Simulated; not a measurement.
# Ba4Mg8Si8, a composed functional: a self-consistent calculation at fixed positions

Program: an electronic-structure code (development build), plane waves with its own PAW datasets. The cell is disordered. It was generated, and needn't be a real material.

## Input

Lengths are in Å, energies in eV and positions fractional. Keys for the starting density, mixing and convergence are left out.

```yaml
crystal:
  lattice:
    - [7.977968, -0.261308, -1.713455]
    - [1.154931, 9.087475, -0.044062]
    - [-1.854712, 0.700238, 7.348555]
  atoms:
    - { symbol: Ba, position: [0.960221, 0.599338, 0.877742] }
    - { symbol: Ba, position: [0.79125, 0.261056, 0.623043] }
    - { symbol: Ba, position: [0.282447, 0.40917, 0.404396] }
    - { symbol: Ba, position: [0.458155, 0.67147, 0.143621] }
    - { symbol: Mg, position: [0.565571, 0.038137, 0.29144] }
    - { symbol: Mg, position: [0.109801, 0.91544, 0.822473] }
    - { symbol: Mg, position: [0.412697, 0.319793, 0.06418] }
    - { symbol: Mg, position: [3.4e-05, 0.894952, 0.130922] }
    - { symbol: Mg, position: [0.920289, 0.252519, 0.109341] }
    - { symbol: Mg, position: [0.219555, 0.67488, 0.656982] }
    - { symbol: Mg, position: [0.231026, 0.174304, 0.719166] }
    - { symbol: Mg, position: [0.59723, 0.456149, 0.868996] }
    - { symbol: Si, position: [0.746933, 0.93127, 0.706121] }
    - { symbol: Si, position: [0.364864, 0.03409, 0.501889] }
    - { symbol: Si, position: [0.609712, 0.132221, 0.921038] }
    - { symbol: Si, position: [0.507581, 0.670864, 0.576912] }
    - { symbol: Si, position: [0.527156, 0.846247, 0.821231] }
    - { symbol: Si, position: [0.875441, 0.645277, 0.235926] }
    - { symbol: Si, position: [0.968855, 0.062, 0.41331] }
    - { symbol: Si, position: [0.804568, 0.793068, 0.463116] }
kpoints:
  mp_grid: { grid: [3, 2, 3], shift: [0.5, 0.5, 0.0] }
magnetization:
  spin_polarized: false
scf:
  occupations: { method: cold, width: 0.0839 }
  lower_state_search: "off"
hamiltonian:
  pseudopotentials: { kind: paw }
  xc: { exchange: r2scan, correlation: pbesol }
basis:
  ecutwfc: 500
```

## Result

- Free energy: -44450.3171 eV per cell, -2222.5159 eV per atom (its zero depends on the PAW datasets)
- Energy extrapolated to zero smearing: -44450.3188 eV per cell
- Valence electrons: 152
- k-points at the start of the run: 9
- Spin: not polarised

Electrons near each atom are the smooth valence density's integral over a sphere (radii in Å: Ba 1.40, Mg 1.40, Si 1.40). The spheres may overlap, only waves up to 11 Å⁻¹ are summed, and the values aren't ionic charges.

| Atom | Electrons |
|---|---|
| Ba 1 | 7.48 |
| Ba 2 | 7.45 |
| Ba 3 | 7.45 |
| Ba 4 | 7.49 |
| Mg 5 | 8.88 |
| Mg 6 | 8.98 |
| Mg 7 | 8.96 |
| Mg 8 | 8.82 |
| Mg 9 | 8.93 |
| Mg 10 | 8.91 |
| Mg 11 | 9.00 |
| Mg 12 | 8.97 |
| Si 13 | 3.32 |
| Si 14 | 3.06 |
| Si 15 | 3.10 |
| Si 16 | 3.27 |
| Si 17 | 3.24 |
| Si 18 | 3.13 |
| Si 19 | 3.16 |
| Si 20 | 3.25 |

Long-wave Fourier components of the smooth valence density, as the integral over the cell of the density times exp(-iG·r), in electrons:

| h k l | d, Å | Re | Im |
|---|---|---|---|
| 0 1 0 | 9.068 | 3.87 | -3.89 |
| 1 0 0 | 7.253 | -0.76 | -5.99 |
| 0 0 1 | 6.781 | 13.0 | 10.3 |
| 1 0 -1 | 6.682 | -5.68 | 0.44 |
| 1 1 0 | 6.065 | 15.5 | 10.4 |
| 0 1 1 | 5.737 | -10.3 | -6.12 |
| 1 1 -1 | 5.415 | 1.21 | -10.7 |
| 1 -1 -1 | 5.344 | -7.52 | -13.6 |
| 1 -1 0 | 5.333 | 7.61 | -5.90 |
| 0 1 -1 | 5.168 | -1.51 | 2.46 |
| 0 2 0 | 4.534 | -7.43 | 0.32 |
| 1 0 1 | 4.113 | 13.1 | 11.3 |
| 1 2 0 | 4.093 | -9.76 | 8.44 |
| 2 0 -1 | 4.047 | 9.80 | 27.3 |

This state isn't known to be the ground state.
